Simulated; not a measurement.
# SmSi2N2, PBE +U: a self-consistent calculation at fixed positions

Program: an electronic-structure code (development build), plane waves with its own PAW datasets. The cell is a known structure type with other elements put in, then strained and with its atoms displaced. It was generated, and needn't be a real material.

## Input

Lengths are in Å, energies in eV and positions fractional. Keys for the starting density, mixing and convergence are left out.

```yaml
crystal:
  lattice:
    - [-0.047698, 4.058602, -0.075357]
    - [3.937956, -0.047698, -0.07902]
    - [2.03544, 2.091575, -4.779472]
  atoms:
    - { symbol: Sm, position: [0.03702, 0.007009, 0.954766] }
    - { symbol: Si, position: [0.40728, 0.391518, 0.25131] }
    - { symbol: Si, position: [0.689834, 0.591051, 0.784512] }
    - { symbol: "N", position: [0.745221, 0.256763, 0.485465] }
    - { symbol: "N", position: [0.287745, 0.80591, 0.434636] }
kpoints:
  mp_grid: { grid: [5, 5, 4], shift: [0.0, 0.0, 0.5] }
magnetization:
  spin_polarized: true
scf:
  occupations: { method: fermi_dirac }
hamiltonian:
  pseudopotentials: { kind: paw }
  xc: pbe
  hubbard:
    projectors: all-electron-ortho-atomic
    sites: [{ species: Sm, l: f, u_eff: 3.15 }]
basis:
  ecutwfc: 420
```

## Result

- Free energy: -10280.6558 eV per cell, -2056.1312 eV per atom (its zero depends on the PAW datasets)
- Energy extrapolated to zero smearing: -10280.6047 eV per cell
- Valence electrons: 34
- k-points at the start of the run: 50
- Spin: collinear
- Total spin moment of the cell: about 5.8 μB

Electrons near each atom are the smooth valence density's integral over a sphere (radii in Å: Sm 1.40, Si 1.40, N 1.02). The spheres may overlap, only waves up to 11 Å⁻¹ are summed, and the values aren't ionic charges. The spin moments are the program's own, from other spheres that don't overlap.

| Atom | Electrons | Spin moment, μB |
|---|---|---|
| Sm 1 | 13.87 | 5.59 |
| Si 2 | 3.48 | 0.00 |
| Si 3 | 3.37 | 0.01 |
| N 4 | 4.49 | 0.01 |
| N 5 | 4.57 | -0.03 |

Eigenvalues of the Hubbard occupation matrices (spin up; spin down):

- Sm 1 4f: 0.01 0.86 0.93 0.96 0.98 0.98 0.98; 0.00 0.00 0.00 0.00 0.00 0.00 0.01

Long-wave Fourier components of the smooth valence density, as its integral over the cell times exp(-iG·r), in electrons:

| h k l | d, Å | Re | Im |
|---|---|---|---|
| 0 0 1 | 4.697 | 3.95 | 1.26 |
| 1 0 1 | 3.775 | 7.71 | 1.68 |
| 0 1 1 | 3.682 | 7.87 | 2.52 |
| 1 0 0 | 3.674 | 7.04 | -1.61 |
| 0 1 0 | 3.579 | 8.71 | -0.74 |
| 1 -1 0 | 2.860 | 3.31 | -2.80 |
| 1 1 1 | 2.789 | 3.34 | -0.21 |
| 1 0 2 | 2.525 | 8.06 | 2.70 |
| 0 1 2 | 2.499 | 5.82 | 3.26 |
| 1 1 2 | 2.458 | 12.3 | 2.98 |
| 1 -1 -1 | 2.446 | 11.5 | -4.02 |
| 1 -1 1 | 2.440 | 12.4 | 2.24 |
| 1 0 -1 | 2.435 | 8.04 | -4.00 |
| 0 1 -1 | 2.404 | 5.11 | -1.45 |

This state isn't known to be the ground state. An open f shell has many self-consistent states, and a run often ends in a higher one.
